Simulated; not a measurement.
# Si2Cu2Lu2, a composed functional +U: a self-consistent calculation at fixed positions

Program: an electronic-structure code (development build), plane waves with its own PAW datasets. The cell is strained, with displaced atoms. It was generated, and needn't be a real material.

## Input

Lengths are in Å, energies in eV and positions fractional. Keys for the starting density, mixing and convergence are left out.

```yaml
crystal:
  lattice:
    - [1.985942, 3.645333, -0.124075]
    - [-2.070301, 3.694038, -0.018313]
    - [-0.180282, -0.140131, 6.837755]
  atoms:
    - { symbol: Si, position: [0.324572, 0.351625, 0.754702] }
    - { symbol: Si, position: [0.676495, 0.690861, 0.249384] }
    - { symbol: Cu, position: [0.330341, 0.329372, 0.243916] }
    - { symbol: Cu, position: [0.687239, 0.649612, 0.748582] }
    - { symbol: Lu, position: [0.963611, 0.054328, 0.01754] }
    - { symbol: Lu, position: [0.035509, 0.991821, 0.506176] }
kpoints:
  mp_grid: { grid: [5, 5, 3], shift: [0.0, 0.0, 0.0] }
magnetization:
  spin_polarized: false
scf:
  occupations: { method: fermi_dirac }
  lower_state_search: "off"
hamiltonian:
  pseudopotentials: { kind: paw }
  xc: { exchange: pbe, correlation: pbe }
  hubbard:
    projectors: all-electron-ortho-atomic
    sites: [{ species: Cu, l: d, u: 3.35, j: 1.0 }]
basis:
  ecutwfc: 420
```

## Result

- Free energy: -43989.3219 eV per cell, -7331.5536 eV per atom (its zero depends on the PAW datasets)
- Energy extrapolated to zero smearing: -43989.2930 eV per cell
- Valence electrons: 96
- k-points at the start of the run: 38
- Spin: not polarised

Electrons near each atom are the smooth valence density's integral over a sphere (radii in Å: Si 1.40, Cu 1.40, Lu 1.40). The spheres may overlap, only waves up to 11 Å⁻¹ are summed, and the values aren't ionic charges.

| Atom | Electrons |
|---|---|
| Si 1 | 3.57 |
| Si 2 | 3.59 |
| Cu 3 | 18.93 |
| Cu 4 | 18.89 |
| Lu 5 | 22.99 |
| Lu 6 | 22.94 |

Eigenvalues of the Hubbard occupation matrices (for one spin):

- Cu 3 3d: 0.96 0.96 0.98 0.98 0.98
- Cu 4 3d: 0.96 0.96 0.98 0.98 0.98

Long-wave Fourier components of the smooth valence density, as the integral over the cell of the density times exp(-iG·r), in electrons:

| h k l | d, Å | Re | Im |
|---|---|---|---|
| 0 0 1 | 6.827 | 0.52 | -1.61 |
| 1 1 0 | 3.667 | 19.0 | -5.32 |
| 0 1 0 | 3.584 | 18.2 | -6.25 |
| 1 0 0 | 3.509 | 21.4 | 0.86 |
| 0 0 2 | 3.413 | 2.56 | -6.86 |
| 1 1 -1 | 3.287 | -23.5 | 2.38 |
| 0 1 1 | 3.209 | -25.0 | -10.7 |
| 1 0 -1 | 3.207 | 23.6 | 7.08 |
| 1 1 1 | 3.176 | 23.0 | 0.98 |
| 0 1 -1 | 3.139 | 22.3 | -4.29 |
| 1 0 1 | 3.041 | -24.1 | 7.35 |
| 1 1 -2 | 2.551 | 44.9 | -0.35 |
| 1 0 -2 | 2.531 | 41.7 | 3.21 |
| 0 1 2 | 2.506 | 42.1 | -7.04 |

This state isn't known to be the ground state.
